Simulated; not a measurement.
# Cs4Ga4H8, r2SCAN: a self-consistent calculation at fixed positions

Program: an electronic-structure code (development build), plane waves with its own PAW datasets. The cell is a known structure type with other elements put in, at an estimated volume. It was generated, and needn't be a real material.

## Input

Lengths are in Å, energies in eV and positions fractional. Keys for the starting density, mixing and convergence are left out.

```yaml
crystal:
  lattice:
    - [7.606444, 0.0, 0.0]
    - [0.0, 4.575745, 0.0]
    - [0.0, 0.0, 9.742363]
  atoms:
    - { symbol: Cs, position: [0.3828, 0.25, 0.1734] }
    - { symbol: Cs, position: [0.1172, 0.75, 0.6734] }
    - { symbol: Cs, position: [0.8828, 0.25, 0.3266] }
    - { symbol: Cs, position: [0.6172, 0.75, 0.8266] }
    - { symbol: Ga, position: [0.4365, 0.25, 0.5351] }
    - { symbol: Ga, position: [0.0635, 0.75, 0.0351] }
    - { symbol: Ga, position: [0.9365, 0.25, 0.9649] }
    - { symbol: Ga, position: [0.5635, 0.75, 0.4649] }
    - { symbol: H, position: [0.2229, 0.25, 0.4822] }
    - { symbol: H, position: [0.2771, 0.75, 0.9822] }
    - { symbol: H, position: [0.7229, 0.25, 0.0178] }
    - { symbol: H, position: [0.7771, 0.75, 0.5178] }
    - { symbol: H, position: [0.1044, 0.75, 0.2056] }
    - { symbol: H, position: [0.3956, 0.25, 0.7056] }
    - { symbol: H, position: [0.6044, 0.75, 0.2944] }
    - { symbol: H, position: [0.8956, 0.25, 0.7944] }
kpoints:
  mp_grid: { grid: [3, 4, 2], shift: [0.5, 0.0, 0.5] }
magnetization:
  spin_polarized: false
scf:
  occupations: { method: fermi_dirac, width: 0.056 }
  lower_state_search: "off"
hamiltonian:
  pseudopotentials: { kind: paw }
  xc: r2scan
basis:
  ecutwfc: 500
```

## Result

- Free energy: -38037.2655 eV per cell, -2377.3291 eV per atom (its zero depends on the PAW datasets)
- Energy extrapolated to zero smearing: -38037.2655 eV per cell
- Valence electrons: 96
- k-points at the start of the run: 6
- Spin: not polarised

Electrons near each atom are the smooth valence density's integral over a sphere (radii in Å: Cs 1.40, Ga 1.40, H 0.66). The spheres may overlap, only waves up to 11 Å⁻¹ are summed, and the values aren't ionic charges.

| Atom | Electrons |
|---|---|
| Cs 1 | 6.70 |
| Cs 2 | 6.70 |
| Cs 3 | 6.70 |
| Cs 4 | 6.70 |
| Ga 5 | 12.24 |
| Ga 6 | 12.24 |
| Ga 7 | 12.24 |
| Ga 8 | 12.24 |
| H 9 | 0.66 |
| H 10 | 0.66 |
| H 11 | 0.66 |
| H 12 | 0.66 |
| H 13 | 0.66 |
| H 14 | 0.66 |
| H 15 | 0.66 |
| H 16 | 0.66 |

Long-wave Fourier components of the smooth valence density, as its integral over the cell times exp(-iG·r), in electrons:

| h k l | d, Å | Re | Im |
|---|---|---|---|
| 1 0 1 | 5.995 | 33.5 | 0.00 |
| 1 0 -1 | 5.995 | 33.5 | 0.00 |
| 0 0 2 | 4.871 | 27.9 | 0.00 |
| 0 1 1 | 4.142 | -4.98 | 0.00 |
| 0 1 -1 | 4.142 | 4.98 | 0.00 |
| 1 0 2 | 4.102 | -17.9 | 0.00 |
| 1 0 -2 | 4.102 | 17.9 | 0.00 |
| 2 0 0 | 3.803 | 27.9 | 0.00 |
| 1 1 1 | 3.637 | 13.9 | 0.00 |
| 1 1 -1 | 3.637 | 13.9 | 0.00 |
| 1 -1 1 | 3.637 | -13.9 | 0.00 |
| 1 -1 -1 | 3.637 | -13.9 | 0.00 |
| 2 0 1 | 3.543 | 4.60 | 0.00 |
| 2 0 -1 | 3.543 | -4.60 | 0.00 |

This state isn't known to be the ground state.
